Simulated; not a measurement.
# NaBeH3, PBE: a self-consistent calculation at fixed positions

Program: an electronic-structure code (development build), plane waves with its own PAW datasets. The cell matches entry 4343940 of the Crystallography Open Database, at 0.994 times its volume per atom.

## Input

Lengths are in Å, energies in eV and positions fractional. Keys for the starting density, mixing and convergence are left out.

```yaml
crystal:
  lattice:
    - [3.259796, 0.0, 0.0]
    - [0.0, 3.259796, 0.0]
    - [0.0, 0.0, 3.259796]
  atoms:
    - { symbol: Na, position: [0.5, 0.5, 0.5] }
    - { symbol: Be, position: [0.0, 0.0, 0.0] }
    - { symbol: H, position: [0.0, 0.0, 0.5] }
    - { symbol: H, position: [0.5, 0.0, 0.0] }
    - { symbol: H, position: [0.0, 0.5, 0.0] }
kpoints:
  mp_grid: { grid: [6, 6, 6], shift: [0.5, 0.5, 0.5] }
magnetization:
  spin_polarized: false
scf:
  occupations: { method: fermi_dirac }
  lower_state_search: "off"
hamiltonian:
  pseudopotentials: { kind: paw }
  xc: pbe
basis:
  ecutwfc: 420
```

## Result

- Free energy: -1627.0110 eV per cell, -325.4022 eV per atom (its zero depends on the PAW datasets)
- Energy extrapolated to zero smearing: -1627.0110 eV per cell
- Valence electrons: 14
- k-points at the start of the run: 10
- Spin: not polarised

Electrons near each atom are the smooth valence density's integral over a sphere (radii in Å: Na 1.40, Be 1.31, H 0.66). The spheres may overlap, only waves up to 11 Å⁻¹ are summed, and the values aren't ionic charges.

| Atom | Electrons |
|---|---|
| Na 1 | 8.49 |
| Be 2 | 2.25 |
| H 3 | 0.72 |
| H 4 | 0.72 |
| H 5 | 0.72 |

Long-wave Fourier components of the smooth valence density, as its integral over the cell times exp(-iG·r), in electrons:

| h k l | d, Å | Re | Im |
|---|---|---|---|
| 0 0 1 | 3.260 | -5.43 | 0.00 |
| 0 1 0 | 3.260 | -5.43 | 0.00 |
| 1 0 0 | 3.260 | -5.43 | 0.00 |
| 0 1 1 | 2.305 | 5.42 | 0.00 |
| 0 1 -1 | 2.305 | 5.42 | 0.00 |
| 1 0 1 | 2.305 | 5.42 | 0.00 |
| 1 0 -1 | 2.305 | 5.42 | 0.00 |
| 1 1 0 | 2.305 | 5.42 | 0.00 |
| 1 -1 0 | 2.305 | 5.42 | 0.00 |
| 1 1 1 | 1.882 | -6.42 | 0.00 |
| 1 1 -1 | 1.882 | -6.42 | 0.00 |
| 1 -1 1 | 1.882 | -6.42 | 0.00 |
| 1 -1 -1 | 1.882 | -6.42 | 0.00 |
| 0 0 2 | 1.630 | 5.40 | 0.00 |

This state isn't known to be the ground state.
